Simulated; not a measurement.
# Y2C2I2, BLYP: a self-consistent calculation at fixed positions

Program: an electronic-structure code (development build), plane waves with its own PAW datasets. The cell is strained, with displaced atoms. It was generated, and needn't be a real material.

## Input

Lengths are in Å, energies in eV and positions fractional. Keys for the starting density, mixing and convergence are left out.

```yaml
crystal:
  lattice:
    - [-0.066305, 3.775824, 0.023484]
    - [3.55879, -1.949431, 0.044079]
    - [0.370218, -0.072445, -10.331256]
  atoms:
    - { symbol: "Y", position: [0.172789, 0.270923, 0.858268] }
    - { symbol: "Y", position: [0.77849, 0.697783, 0.13685] }
    - { symbol: C, position: [0.38588, 0.838187, 0.979865] }
    - { symbol: C, position: [0.557736, 0.136045, 0.031542] }
    - { symbol: I, position: [0.178667, 0.349976, 0.349843] }
    - { symbol: I, position: [0.79718, 0.637276, 0.672778] }
kpoints:
  mp_grid: { grid: [6, 5, 2], shift: [0.0, 0.0, 0.0] }
magnetization:
  spin_polarized: false
scf:
  occupations: { method: gaussian, width: 0.0338 }
  lower_state_search: "off"
hamiltonian:
  pseudopotentials: { kind: paw }
  xc: blyp
basis:
  ecutwfc: 420
```

## Result

- Free energy: -23291.4027 eV per cell, -3881.9004 eV per atom (its zero depends on the PAW datasets)
- Energy extrapolated to zero smearing: -23291.4019 eV per cell
- Valence electrons: 64
- k-points at the start of the run: 32
- Spin: not polarised

Electrons near each atom are the smooth valence density's integral over a sphere (radii in Å: Y 1.40, C 1.06, I 1.40). The spheres may overlap, only waves up to 11 Å⁻¹ are summed, and the values aren't ionic charges.

| Atom | Electrons |
|---|---|
| Y 1 | 9.03 |
| Y 2 | 9.02 |
| C 3 | 4.59 |
| C 4 | 4.60 |
| I 5 | 15.20 |
| I 6 | 15.26 |

Long-wave Fourier components of the smooth valence density, as its integral over the cell times exp(-iG·r), in electrons:

| h k l | d, Å | Re | Im |
|---|---|---|---|
| 0 0 1 | 10.335 | 3.55 | 1.12 |
| 0 0 2 | 5.168 | -8.68 | 1.28 |
| 0 1 0 | 3.524 | -14.0 | -0.60 |
| 0 0 3 | 3.445 | 16.4 | -5.81 |
| 1 -1 0 | 3.376 | 16.4 | 0.48 |
| 0 1 1 | 3.355 | 1.67 | 1.13 |
| 0 1 -1 | 3.315 | 15.0 | 2.01 |
| 1 0 0 | 3.280 | 7.14 | 0.37 |
| 1 -1 -1 | 3.229 | -14.9 | -2.47 |
| 1 -1 1 | 3.189 | 6.49 | -0.54 |
| 1 0 -1 | 3.128 | 2.11 | 0.04 |
| 1 0 1 | 3.124 | -14.3 | 1.10 |
| 0 1 2 | 2.938 | 30.7 | -0.65 |
| 0 1 -2 | 2.885 | -13.6 | -1.55 |

This state isn't known to be the ground state.
